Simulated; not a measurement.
# Cl4Mg2Al, a composed functional: a self-consistent calculation at fixed positions

Program: an electronic-structure code (development build), plane waves with its own PAW datasets. The cell is a crystal's, with a point defect. It was generated, and needn't be a real material.

## Input

Lengths are in Å, energies in eV and positions fractional. Keys for the starting density, mixing and convergence are left out.

```yaml
crystal:
  lattice:
    - [5.660438, 3.370602, -0.040134]
    - [-1.824605, 3.262855, 0.042425]
    - [3.675324, 0.094823, 6.235431]
  atoms:
    - { symbol: Cl, position: [0.058938, 0.609222, 0.223077] }
    - { symbol: Cl, position: [0.553684, 0.1073, 0.230158] }
    - { symbol: Cl, position: [0.456372, 0.87198, 0.763348] }
    - { symbol: Cl, position: [0.946175, 0.389728, 0.774663] }
    - { symbol: Mg, position: [0.995231, 0.997949, 0.999341] }
    - { symbol: Mg, position: [0.496393, 0.50772, 0.002476] }
    - { symbol: Al, position: [0.214097, 0.894771, 0.479923] }
kpoints:
  mp_grid: { grid: [2, 3, 2], shift: [0, 0, 0] }
magnetization:
  spin_polarized: false
scf:
  occupations: { method: fermi_dirac, width: 0.0313 }
hamiltonian:
  pseudopotentials: { kind: paw }
  xc: { preset: r2scan0, exx: 0.143 }
basis:
  ecutwfc: 500
```

## Result

The hybrid ran on the mesh above. Its free energy and density were then corrected to a 3×5×3 mesh, by adding the change that an r2SCAN run showed between the two meshes.

- Free energy: -8733.6813 eV per cell, -1247.6688 eV per atom (its zero depends on the PAW datasets)
- Valence electrons: 51
- k-points at the start of the run: 8
- Spin: not polarised

Electrons near each atom are the smooth valence density's integral over a sphere (radii in Å: Cl 1.28, Mg 1.40, Al 1.40). The spheres may overlap, only waves up to 11 Å⁻¹ are summed, and the values aren't ionic charges.

| Atom | Electrons |
|---|---|
| Cl 1 | 6.29 |
| Cl 2 | 6.30 |
| Cl 3 | 6.24 |
| Cl 4 | 6.32 |
| Mg 5 | 8.88 |
| Mg 6 | 8.83 |
| Al 7 | 1.99 |

Long-wave Fourier components of the smooth valence density, as its integral over the cell times exp(-iG·r), in electrons:

| h k l | d, Å | Re | Im |
|---|---|---|---|
| 0 0 1 | 6.275 | 18.8 | -0.32 |
| 1 0 0 | 5.862 | 0.23 | -1.67 |
| 1 0 1 | 5.801 | -0.51 | 2.06 |
| 0 1 0 | 3.603 | 0.36 | 1.51 |
| 0 1 -1 | 3.559 | -0.60 | 0.10 |
| 1 0 -1 | 3.551 | 0.78 | 1.02 |
| 1 0 2 | 3.511 | 0.42 | -0.33 |
| 2 0 1 | 3.293 | 7.29 | 1.41 |
| 1 1 0 | 3.289 | 7.24 | -0.36 |
| 1 -1 1 | 3.212 | 7.08 | 1.38 |
| 0 0 2 | 3.138 | 0.69 | -0.41 |
| 2 0 0 | 2.931 | 24.0 | 0.02 |
| 1 1 1 | 2.929 | 24.1 | 0.50 |
| 2 0 2 | 2.901 | 1.03 | 0.54 |

This state isn't known to be the ground state.
